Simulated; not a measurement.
# Mn2Sn2S6, a composed functional: a self-consistent calculation at fixed positions

Program: an electronic-structure code (development build), plane waves with its own PAW datasets. The cell is a known structure type with other elements put in, at an estimated volume. It was generated, and needn't be a real material.

## Input

Lengths are in Å, energies in eV and positions fractional. Keys for the starting density, mixing and convergence are left out.

```yaml
crystal:
  lattice:
    - [0.0, -3.581808, 5.225624]
    - [2.957159, -2.021024, -5.225624]
    - [3.829166, 2.021024, 5.225624]
  atoms:
    - { symbol: Mn, position: [0.6383, 0.3617, 0.0851] }
    - { symbol: Mn, position: [0.3617, 0.6383, 0.9149] }
    - { symbol: Sn, position: [0.8488, 0.1512, 0.4536] }
    - { symbol: Sn, position: [0.1512, 0.8488, 0.5464] }
    - { symbol: S, position: [0.04, 0.557, 0.744] }
    - { symbol: S, position: [0.443, 0.227, 0.744] }
    - { symbol: S, position: [0.773, 0.96, 0.744] }
    - { symbol: S, position: [0.96, 0.443, 0.256] }
    - { symbol: S, position: [0.557, 0.773, 0.256] }
    - { symbol: S, position: [0.227, 0.04, 0.256] }
kpoints:
  mp_grid: { grid: [4, 4, 3], shift: [0.5, 0.5, 0.5] }
magnetization:
  spin_polarized: false
scf:
  occupations: { method: fermi_dirac }
  lower_state_search: "off"
hamiltonian:
  pseudopotentials: { kind: paw }
  xc: { exchange: { rpw86: 0.68, pbe: 0.32 }, correlation: pbe }
basis:
  ecutwfc: 420
```

## Result

- Free energy: -25415.5552 eV per cell, -2541.5555 eV per atom (its zero depends on the PAW datasets)
- Energy extrapolated to zero smearing: -25415.3496 eV per cell
- Valence electrons: 94
- k-points at the start of the run: 24
- Spin: not polarised

Electrons near each atom are the smooth valence density's integral over a sphere (radii in Å: Mn 1.40, Sn 1.40, S 1.32). The spheres may overlap, only waves up to 11 Å⁻¹ are summed, and the values aren't ionic charges.

| Atom | Electrons |
|---|---|
| Mn 1 | 14.06 |
| Mn 2 | 14.06 |
| Sn 3 | 12.51 |
| Sn 4 | 12.51 |
| S 5 | 5.41 |
| S 6 | 5.41 |
| S 7 | 5.41 |
| S 8 | 5.41 |
| S 9 | 5.41 |
| S 10 | 5.41 |

Long-wave Fourier components of the smooth valence density, as its integral over the cell times exp(-iG·r), in electrons:

| h k l | d, Å | Re | Im |
|---|---|---|---|
| 0 0 1 | 5.716 | -0.46 | 0.00 |
| 1 -1 1 | 5.226 | -2.18 | 0.00 |
| 0 1 0 | 5.226 | -2.18 | 0.00 |
| 1 0 0 | 5.226 | -2.18 | 0.00 |
| 1 0 1 | 4.621 | -14.4 | 0.00 |
| 1 -1 0 | 4.621 | -14.4 | 0.00 |
| 0 1 -1 | 4.621 | -14.4 | 0.00 |
| 0 1 1 | 3.378 | -32.4 | 0.00 |
| 1 -1 2 | 3.378 | -32.4 | 0.00 |
| 1 0 -1 | 3.378 | -32.4 | 0.00 |
| 2 -1 1 | 3.168 | 30.2 | 0.00 |
| 1 -2 1 | 3.168 | 30.2 | 0.00 |
| 1 1 0 | 3.168 | 30.2 | 0.00 |
| 0 1 -2 | 2.908 | 7.20 | 0.00 |

This state isn't known to be the ground state.
